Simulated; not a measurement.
# Zr, a composed functional: a self-consistent calculation at fixed positions

Program: an electronic-structure code (development build), plane waves with its own PAW datasets. The cell is a known structure type with other elements put in, then strained and with its atoms displaced. It was generated, and needn't be a real material.

## Input

Lengths are in Å, energies in eV and positions fractional. Keys for the starting density, mixing and convergence are left out.

```yaml
crystal:
  lattice:
    - [-1.544203, 1.498697, 1.583767]
    - [1.498442, -1.511632, 1.550942]
    - [1.571427, 1.538856, -1.596703]
  atoms:
    - { symbol: Zr, position: [0.996432, 0.045801, 0.014146] }
kpoints:
  mp_grid: { grid: [8, 8, 8], shift: [0.5, 0.5, 0.0] }
magnetization:
  spin_polarized: false
scf:
  occupations: { method: fermi_dirac }
  lower_state_search: "off"
hamiltonian:
  pseudopotentials: { kind: paw }
  xc:
    exchange: { pbe: { weight: 1.0, kappa: 1.142, mu: 0.1141 } }
    correlation: pbe
basis:
  ecutwfc: 420
```

## Result

- Free energy: -4114.7942 eV per cell, -4114.7942 eV per atom (its zero depends on the PAW datasets)
- Energy extrapolated to zero smearing: -4114.7840 eV per cell
- Valence electrons: 12
- k-points at the start of the run: 256
- Spin: not polarised

Electrons near each atom are the smooth valence density's integral over a sphere (radii in Å: Zr 1.40). The spheres may overlap, only waves up to 11 Å⁻¹ are summed, and the values aren't ionic charges.

| Atom | Electrons |
|---|---|
| Zr 1 | 11.12 |

Long-wave Fourier components of the smooth valence density, as its integral over the cell times exp(-iG·r), in electrons:

| h k l | d, Å | Re | Im |
|---|---|---|---|
| 1 0 -1 | 2.225 | 3.86 | 0.43 |
| 0 1 -1 | 2.190 | 3.69 | -0.74 |
| 0 0 1 | 2.178 | 3.70 | -0.33 |
| 1 0 0 | 2.172 | 3.70 | 0.08 |
| 0 1 0 | 2.161 | 3.51 | -1.04 |
| 1 -1 0 | 2.140 | 3.43 | 1.10 |
| 1 1 -1 | 1.567 | 1.58 | -0.28 |
| 1 -1 -1 | 1.534 | 1.37 | 0.58 |
| 1 -1 1 | 1.519 | 1.40 | 0.32 |
| 1 1 -2 | 1.288 | 0.62 | -0.05 |
| 1 0 -2 | 1.277 | 0.57 | 0.12 |
| 2 0 -1 | 1.273 | 0.56 | 0.08 |
| 0 1 -2 | 1.265 | 0.53 | -0.06 |
| 2 -1 -1 | 1.258 | 0.47 | 0.21 |

This state isn't known to be the ground state.
